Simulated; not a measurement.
# Bi2K2F12, r2SCAN: a self-consistent calculation at fixed positions

Program: an electronic-structure code (development build), plane waves with its own PAW datasets. The cell is strained, with displaced atoms. It was generated, and needn't be a real material.

## Input

Lengths are in Å, energies in eV and positions fractional. Keys for the starting density, mixing and convergence are left out.

```yaml
crystal:
  lattice:
    - [5.25955, 0.094422, -0.004732]
    - [0.094422, 5.368591, 0.017906]
    - [-0.009079, 0.034359, 10.25375]
  atoms:
    - { symbol: Bi, position: [0.018085, 0.008295, 0.263505] }
    - { symbol: Bi, position: [0.989541, 0.970871, 0.756434] }
    - { symbol: K, position: [0.504752, 0.568395, 0.984968] }
    - { symbol: K, position: [0.472896, 0.503944, 0.491152] }
    - { symbol: F, position: [0.248579, 0.686566, 0.248355] }
    - { symbol: F, position: [0.731062, 0.719112, 0.763547] }
    - { symbol: F, position: [0.743344, 0.317891, 0.257532] }
    - { symbol: F, position: [0.319582, 0.269599, 0.736868] }
    - { symbol: F, position: [0.320679, 0.154346, 0.083285] }
    - { symbol: F, position: [0.123034, 0.703513, 0.91031] }
    - { symbol: F, position: [0.755879, 0.847779, 0.098116] }
    - { symbol: F, position: [0.863067, 0.266101, 0.911823] }
    - { symbol: F, position: [0.727347, 0.120368, 0.607791] }
    - { symbol: F, position: [0.900031, 0.729342, 0.362762] }
    - { symbol: F, position: [0.265642, 0.88808, 0.602447] }
    - { symbol: F, position: [0.094595, 0.307099, 0.377819] }
kpoints:
  mp_grid: { grid: [4, 4, 2], shift: [0.0, 0.0, 0.0] }
magnetization:
  spin_polarized: false
scf:
  occupations: { method: fermi_dirac }
  lower_state_search: "off"
hamiltonian:
  pseudopotentials: { kind: paw }
  xc: r2scan
basis:
  ecutwfc: 500
```

## Result

- Free energy: -37620.1404 eV per cell, -2351.2588 eV per atom (its zero depends on the PAW datasets)
- Energy extrapolated to zero smearing: -37620.1045 eV per cell
- Valence electrons: 132
- k-points at the start of the run: 20
- Spin: not polarised

Electrons near each atom are the smooth valence density's integral over a sphere (radii in Å: Bi 1.40, K 1.40, F 0.96). The spheres may overlap, only waves up to 11 Å⁻¹ are summed, and the values aren't ionic charges.

| Atom | Electrons |
|---|---|
| Bi 1 | 12.76 |
| Bi 2 | 12.57 |
| K 3 | 7.92 |
| K 4 | 7.81 |
| F 5 | 6.66 |
| F 6 | 6.72 |
| F 7 | 6.63 |
| F 8 | 6.56 |
| F 9 | 6.53 |
| F 10 | 6.63 |
| F 11 | 6.60 |
| F 12 | 6.57 |
| F 13 | 6.63 |
| F 14 | 6.74 |
| F 15 | 6.64 |
| F 16 | 6.68 |

Long-wave Fourier components of the smooth valence density, as its integral over the cell times exp(-iG·r), in electrons:

| h k l | d, Å | Re | Im |
|---|---|---|---|
| 0 0 1 | 10.254 | 2.27 | -1.37 |
| 0 1 0 | 5.366 | 13.2 | 4.32 |
| 1 0 0 | 5.257 | 20.2 | 0.18 |
| 0 0 2 | 5.127 | -20.5 | 5.45 |
| 0 1 1 | 4.768 | -2.30 | 9.56 |
| 0 1 -1 | 4.741 | -0.02 | -1.65 |
| 1 0 -1 | 4.682 | 0.47 | 9.10 |
| 1 0 1 | 4.674 | -2.71 | -3.13 |
| 1 1 0 | 3.824 | 24.1 | 5.03 |
| 0 1 2 | 3.719 | -20.5 | -20.2 |
| 0 1 -2 | 3.694 | -16.5 | 19.1 |
| 1 -1 0 | 3.690 | 23.5 | -2.12 |
| 1 0 -2 | 3.674 | -23.0 | -23.8 |
| 1 0 2 | 3.667 | -26.5 | 19.0 |

This state isn't known to be the ground state.
